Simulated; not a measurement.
# Ge2Eu2Ti2, PBE +U: a self-consistent calculation at fixed positions

Program: an electronic-structure code (development build), plane waves with its own PAW datasets. The cell is a known structure type with other elements put in, at an estimated volume. It was generated, and needn't be a real material.

## Input

Lengths are in Å, energies in eV and positions fractional. Keys for the starting density, mixing and convergence are left out.

```yaml
crystal:
  lattice:
    - [0.0, 4.21760375, 0.0]
    - [4.21760375, 0.0, 0.0]
    - [2.10880188, 2.10880188, -7.98553558]
  atoms:
    - { symbol: Ge, position: [0.122, 0.122, 0.756] }
    - { symbol: Ge, position: [0.878, 0.878, 0.244] }
    - { symbol: Eu, position: [0.327, 0.327, 0.346], spin: 7.0 }
    - { symbol: Eu, position: [0.673, 0.673, 0.654], spin: 7.0 }
    - { symbol: Ti, position: [0.5, 0.0, 0.0], spin: 1.0 }
    - { symbol: Ti, position: [0.0, 0.5, 0.0], spin: 1.0 }
kpoints:
  mp_grid: { grid: [5, 5, 3], shift: [0.0, 0.0, 0.5] }
magnetization:
  spin_polarized: true
  magnetic_field: -30.88
scf:
  occupations: { method: fermi_dirac }
hamiltonian:
  pseudopotentials: { kind: paw }
  xc: pbe
  hubbard:
    projectors: all-electron-ortho-atomic
    sites:
      - { species: Eu, l: f, u_eff: 4.18 }
      - { species: Ti, l: d, u_eff: 6.25 }
basis:
  ecutwfc: 420
```

## Result

- Free energy: -31116.4803 eV per cell, -5186.0801 eV per atom (its zero depends on the PAW datasets)
- Energy extrapolated to zero smearing: -31116.4331 eV per cell
- Valence electrons: 86
- k-points at the start of the run: 38 (the crystal's symmetry wasn't imposed)
- Spin: collinear
- Total spin moment of the cell: about -18.3 μB

Electrons near each atom are the smooth valence density's integral over a sphere (radii in Å: Ge 1.40, Eu 1.40, Ti 1.40). The spheres may overlap, only waves up to 11 Å⁻¹ are summed, and the values aren't ionic charges. The spin moments are the program's own, from other spheres that don't overlap.

| Atom | Electrons | Spin moment, μB |
|---|---|---|
| Ge 1 | 13.12 | 0.11 |
| Ge 2 | 13.12 | 0.11 |
| Eu 3 | 14.91 | -6.89 |
| Eu 4 | 14.91 | -6.89 |
| Ti 5 | 10.64 | -1.65 |
| Ti 6 | 10.64 | -1.65 |

Long-wave Fourier components of the smooth valence density, as its integral over the cell times exp(-iG·r), in electrons:

| h k l | d, Å | Re | Im |
|---|---|---|---|
| 0 0 1 | 7.986 | 5.46 | 0.00 |
| 0 1 1 | 4.078 | 5.03 | 0.00 |
| 1 0 1 | 4.078 | 5.03 | 0.00 |
| 0 1 0 | 4.078 | 5.03 | 0.00 |
| 1 0 0 | 4.078 | 5.03 | 0.00 |
| 0 0 2 | 3.993 | -13.7 | 0.00 |
| 0 1 2 | 3.306 | 7.29 | 0.00 |
| 1 0 2 | 3.306 | 7.29 | 0.00 |
| 0 1 -1 | 3.306 | 7.30 | 0.00 |
| 1 0 -1 | 3.306 | 7.30 | 0.00 |
| 1 1 1 | 2.982 | 24.3 | 0.00 |
| 1 -1 0 | 2.982 | 24.3 | 0.00 |
| 1 1 2 | 2.794 | -23.5 | 0.00 |
| 1 -1 1 | 2.794 | -23.5 | 0.00 |

A later search on this cell and these settings reached a lower state, so the state above isn't the ground state.
